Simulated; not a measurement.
# SeBi2O2, r2SCAN with spin-orbit coupling: a self-consistent calculation at fixed positions

Program: an electronic-structure code (development build), plane waves with its own PAW datasets. The cell is strained, with displaced atoms. It was generated, and needn't be a real material.

## Input

Lengths are in Å, energies in eV and positions fractional. Keys for the starting density, mixing and convergence are left out.

```yaml
crystal:
  lattice:
    - [0.107297, 4.001135, 0.018233]
    - [3.872066, 0.107297, 0.051717]
    - [1.908518, 2.025601, -6.11025]
  atoms:
    - { symbol: Se, position: [0.983731, 0.98277, 0.001096] }
    - { symbol: Bi, position: [0.346289, 0.35375, 0.292299] }
    - { symbol: Bi, position: [0.647115, 0.646585, 0.715967] }
    - { symbol: O, position: [0.515078, 0.994895, 0.996773] }
    - { symbol: O, position: [0.026097, 0.499317, 0.999153] }
kpoints:
  mp_grid: { grid: [5, 5, 3], shift: [0.5, 0.5, 0.0] }
magnetization:
  noncollinear: true
  spin_orbit: true
scf:
  occupations: { method: gaussian, width: 0.1175 }
hamiltonian:
  pseudopotentials: { kind: paw_fr }
  xc: r2scan
basis:
  ecutwfc: 500
```

## Result

- Free energy: -31360.7224 eV per cell, -6272.1445 eV per atom (its zero depends on the PAW datasets)
- Energy extrapolated to zero smearing: -31360.7158 eV per cell
- Valence electrons: 58
- k-points at the start of the run: 38
- Spin: spinor wavefunctions, with every site's spin moment under 0.01 μB

Electrons near each atom are the smooth valence density's integral over a sphere (radii in Å: Se 1.40, Bi 1.40, O 0.95). The spheres may overlap, only waves up to 11 Å⁻¹ are summed, and the values aren't ionic charges.

| Atom | Electrons |
|---|---|
| Se 1 | 15.65 |
| Bi 2 | 12.70 |
| Bi 3 | 12.71 |
| O 4 | 5.72 |
| O 5 | 5.75 |

Long-wave Fourier components of the smooth valence density, as the integral over the cell of the density times exp(-iG·r), in electrons:

| h k l | d, Å | Re | Im |
|---|---|---|---|
| 0 0 1 | 6.143 | 19.5 | 0.19 |
| 1 0 0 | 3.810 | 0.80 | 0.64 |
| 1 0 1 | 3.792 | -0.40 | 0.79 |
| 0 1 0 | 3.716 | 0.52 | 1.43 |
| 0 1 1 | 3.661 | 0.13 | 1.72 |
| 0 0 2 | 3.072 | 5.39 | 0.83 |
| 1 0 -1 | 2.872 | 24.2 | 1.51 |
| 1 1 1 | 2.858 | 16.6 | 2.84 |
| 0 1 -1 | 2.849 | 23.9 | 1.56 |
| 1 0 2 | 2.849 | 23.6 | 0.05 |
| 0 1 2 | 2.776 | 23.1 | 0.49 |
| 1 -1 0 | 2.707 | 15.9 | 1.46 |
| 1 1 0 | 2.616 | -2.24 | 2.83 |
| 1 1 2 | 2.566 | -0.80 | 2.61 |

This state isn't known to be the ground state.
